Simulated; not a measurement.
# Cs4Si2F4, PBE0: a self-consistent calculation at fixed positions

Program: an electronic-structure code (development build), plane waves with its own PAW datasets. The cell is a known structure type with other elements put in, at an estimated volume. It was generated, and needn't be a real material.

## Input

Lengths are in Å, energies in eV and positions fractional. Keys for the starting density, mixing and convergence are left out.

```yaml
crystal:
  lattice:
    - [0.0, 0.0, 6.088896]
    - [6.840524, -3.590268, 3.044448]
    - [6.840524, 3.590268, -3.044448]
  atoms:
    - { symbol: Cs, position: [0.3356, 0.0173, 0.6885] }
    - { symbol: Cs, position: [0.6644, 0.9827, 0.3115] }
    - { symbol: Cs, position: [0.1644, 0.6885, 0.0173] }
    - { symbol: Cs, position: [0.8356, 0.3115, 0.9827] }
    - { symbol: Si, position: [0.25, 0.5, 0.5] }
    - { symbol: Si, position: [0.75, 0.5, 0.5] }
    - { symbol: F, position: [0.3458, 0.7452, 0.4368] }
    - { symbol: F, position: [0.6542, 0.2548, 0.5632] }
    - { symbol: F, position: [0.1542, 0.4368, 0.7452] }
    - { symbol: F, position: [0.8458, 0.5632, 0.2548] }
kpoints:
  mp_grid: { grid: [2, 2, 2], shift: [0, 0, 0] }
magnetization:
  spin_polarized: false
scf:
  occupations: { method: fermi_dirac, width: 0.0316 }
hamiltonian:
  pseudopotentials: { kind: paw }
  xc: pbe0
basis:
  ecutwfc: 420
```

## Result

The hybrid ran on the mesh above. Its free energy and density were then corrected to a 4×3×3 mesh, by adding the change that a PBE run showed between the two meshes.

- Free energy: -27201.1495 eV per cell, -2720.1150 eV per atom (its zero depends on the PAW datasets)
- Valence electrons: 72
- k-points at the start of the run: 5
- Spin: not polarised

Electrons near each atom are the smooth valence density's integral over a sphere (radii in Å: Cs 1.40, Si 1.40, F 0.96). The spheres may overlap, only waves up to 11 Å⁻¹ are summed, and the values aren't ionic charges.

| Atom | Electrons |
|---|---|
| Cs 1 | 6.70 |
| Cs 2 | 6.70 |
| Cs 3 | 6.70 |
| Cs 4 | 6.70 |
| Si 5 | 2.87 |
| Si 6 | 2.87 |
| F 7 | 6.67 |
| F 8 | 6.67 |
| F 9 | 6.67 |
| F 10 | 6.67 |

Long-wave Fourier components of the smooth valence density, as its integral over the cell times exp(-iG·r), in electrons:

| h k l | d, Å | Re | Im |
|---|---|---|---|
| 0 1 1 | 6.840 | 9.97 | 0.00 |
| 0 1 0 | 6.358 | -10.6 | 0.00 |
| 0 0 1 | 6.358 | -10.6 | 0.00 |
| 0 1 2 | 3.850 | -9.91 | 0.00 |
| 0 2 1 | 3.850 | -9.91 | 0.00 |
| 1 0 -2 | 3.842 | -3.90 | 0.00 |
| 1 1 1 | 3.842 | -3.90 | 0.00 |
| 1 2 0 | 3.842 | 3.90 | 0.00 |
| 1 -1 -1 | 3.842 | 3.90 | 0.00 |
| 0 1 -1 | 3.590 | -13.8 | 0.00 |
| 0 2 2 | 3.420 | -25.7 | 0.00 |
| 2 1 -1 | 3.044 | 32.2 | 0.00 |
| 1 0 1 | 3.017 | 19.8 | 0.00 |
| 1 1 -2 | 3.017 | 19.8 | 0.00 |

This state isn't known to be the ground state.
